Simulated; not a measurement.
# Cr2V2O8, PBE +U: a self-consistent calculation at fixed positions

Program: an electronic-structure code (development build), plane waves with its own PAW datasets. The cell is a known structure type with other elements put in, at an estimated volume. It was generated, and needn't be a real material.

## Input

Lengths are in Å, energies in eV and positions fractional. Keys for the starting density, mixing and convergence are left out.

```yaml
crystal:
  lattice:
    - [4.97570088, 0.0, 0.0]
    - [0.0, 5.58869262, 0.0]
    - [-0.00484422, 0.0, 4.62185989]
  atoms:
    - { symbol: Cr, position: [0.25, 0.6687, 0.5], spin: 3.0 }
    - { symbol: Cr, position: [0.75, 0.3313, 0.5], spin: -3.0 }
    - { symbol: V, position: [0.25, 0.1824, 0.0], spin: 2.0 }
    - { symbol: V, position: [0.75, 0.8176, 0.0], spin: -2.0 }
    - { symbol: O, position: [0.919, 0.116, 0.767] }
    - { symbol: O, position: [0.581, 0.116, 0.233] }
    - { symbol: O, position: [0.081, 0.884, 0.233] }
    - { symbol: O, position: [0.419, 0.884, 0.767] }
    - { symbol: O, position: [0.418, 0.384, 0.738] }
    - { symbol: O, position: [0.082, 0.384, 0.262] }
    - { symbol: O, position: [0.582, 0.616, 0.262] }
    - { symbol: O, position: [0.918, 0.616, 0.738] }
kpoints:
  mp_grid: { grid: [4, 3, 4], shift: [0.5, 0.5, 0.5] }
magnetization:
  spin_polarized: true
scf:
  occupations: { method: fermi_dirac }
hamiltonian:
  pseudopotentials: { kind: paw }
  xc: pbe
  hubbard:
    projectors: all-electron-ortho-atomic
    sites:
      - { species: Cr, l: d, u_eff: 3.0 }
      - { species: V, l: d, u_eff: 6.17 }
basis:
  ecutwfc: 420
```

## Result

- Free energy: -17109.1139 eV per cell, -1425.7595 eV per atom (its zero depends on the PAW datasets)
- Energy extrapolated to zero smearing: -17109.0538 eV per cell
- Valence electrons: 102
- k-points at the start of the run: 16
- Spin: collinear
- Total spin moment of the cell: about -6.0 μB

Electrons near each atom are the smooth valence density's integral over a sphere (radii in Å: Cr 1.40, V 1.40, O 0.95). The spheres may overlap, only waves up to 11 Å⁻¹ are summed, and the values aren't ionic charges. The spin moments are the program's own, from other spheres that don't overlap.

| Atom | Electrons | Spin moment, μB |
|---|---|---|
| Cr 1 | 13.84 | -2.20 |
| Cr 2 | 13.84 | -2.20 |
| V 3 | 12.82 | -1.04 |
| V 4 | 12.82 | -1.04 |
| O 5 | 5.66 | 0.28 |
| O 6 | 5.66 | 0.28 |
| O 7 | 5.66 | 0.28 |
| O 8 | 5.66 | 0.28 |
| O 9 | 5.69 | 0.24 |
| O 10 | 5.69 | 0.24 |
| O 11 | 5.69 | 0.24 |
| O 12 | 5.69 | 0.24 |

Long-wave Fourier components of the smooth valence density, as the integral over the cell of the density times exp(-iG·r), in electrons:

| h k l | d, Å | Re | Im |
|---|---|---|---|
| 0 1 0 | 5.589 | -2.72 | 0.00 |
| 0 0 1 | 4.622 | -1.57 | 0.00 |
| 1 1 0 | 3.716 | 1.17 | 0.00 |
| 1 -1 0 | 3.716 | -1.17 | 0.00 |
| 0 1 1 | 3.562 | 19.9 | 0.00 |
| 0 1 -1 | 3.562 | 19.9 | 0.00 |
| 1 1 -1 | 2.897 | -29.0 | 0.00 |
| 1 -1 -1 | 2.897 | 29.0 | 0.00 |
| 1 1 1 | 2.895 | -28.9 | 0.00 |
| 1 -1 1 | 2.895 | 28.9 | 0.00 |
| 0 2 0 | 2.794 | -15.6 | 0.00 |
| 2 0 0 | 2.488 | -14.1 | 0.00 |
| 1 2 0 | 2.436 | -9.10 | 0.00 |
| 1 -2 0 | 2.436 | 9.10 | 0.00 |

This state isn't known to be the ground state.
